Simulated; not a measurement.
# CrB2, PBE: a self-consistent calculation at fixed positions

Program: an electronic-structure code (development build), plane waves with its own PAW datasets. The cell is a known structure type with other elements put in, at an estimated volume. It was generated, and needn't be a real material.

## Input

Lengths are in Å, energies in eV and positions fractional. Keys for the starting density, mixing and convergence are left out.

```yaml
crystal:
  lattice:
    - [2.890148, 0.0, 0.0]
    - [-1.445074, 2.502944, 0.0]
    - [0.0, 0.0, 2.949846]
  atoms:
    - { symbol: Cr, position: [0.0, 0.0, 0.0] }
    - { symbol: B, position: [0.3333, 0.6667, 0.5] }
    - { symbol: B, position: [0.6666, 0.3333, 0.5] }
kpoints:
  mp_grid: { grid: [7, 7, 6], shift: [0.0, 0.0, 0.0] }
magnetization:
  spin_polarized: false
scf:
  occupations: { method: fermi_dirac, width: 0.0494 }
  lower_state_search: "off"
hamiltonian:
  pseudopotentials: { kind: paw }
  xc: pbe
basis:
  ecutwfc: 420
```

## Result

- Free energy: -3690.4798 eV per cell, -1230.1599 eV per atom (its zero depends on the PAW datasets)
- Energy extrapolated to zero smearing: -3690.4735 eV per cell
- Valence electrons: 20
- k-points at the start of the run: 64
- Spin: not polarised

Electrons near each atom are the smooth valence density's integral over a sphere (radii in Å: Cr 1.40, B 1.15). The spheres may overlap, only waves up to 11 Å⁻¹ are summed, and the values aren't ionic charges.

| Atom | Electrons |
|---|---|
| Cr 1 | 14.39 |
| B 2 | 3.80 |
| B 3 | 3.80 |

Long-wave Fourier components of the smooth valence density, as its integral over the cell times exp(-iG·r), in electrons:

| h k l | d, Å | Re | Im |
|---|---|---|---|
| 0 0 1 | 2.950 | 6.53 | 0.00 |
| 0 1 0 | 2.503 | 7.15 | 0.00 |
| 1 0 0 | 2.503 | 7.15 | 0.00 |
| 1 -1 0 | 2.503 | 7.15 | 0.00 |
| 0 1 1 | 1.909 | 6.71 | 0.00 |
| 0 1 -1 | 1.909 | 6.71 | 0.00 |
| 1 0 1 | 1.909 | 6.71 | 0.00 |
| 1 0 -1 | 1.909 | 6.71 | 0.00 |
| 1 -1 1 | 1.909 | 6.71 | 0.00 |
| 1 -1 -1 | 1.909 | 6.71 | 0.00 |
| 0 0 2 | 1.475 | 4.49 | 0.00 |
| 1 1 0 | 1.445 | 4.17 | 0.00 |
| 1 -2 0 | 1.445 | 4.17 | 0.00 |
| 2 -1 0 | 1.445 | 4.17 | 0.00 |

This state isn't known to be the ground state.
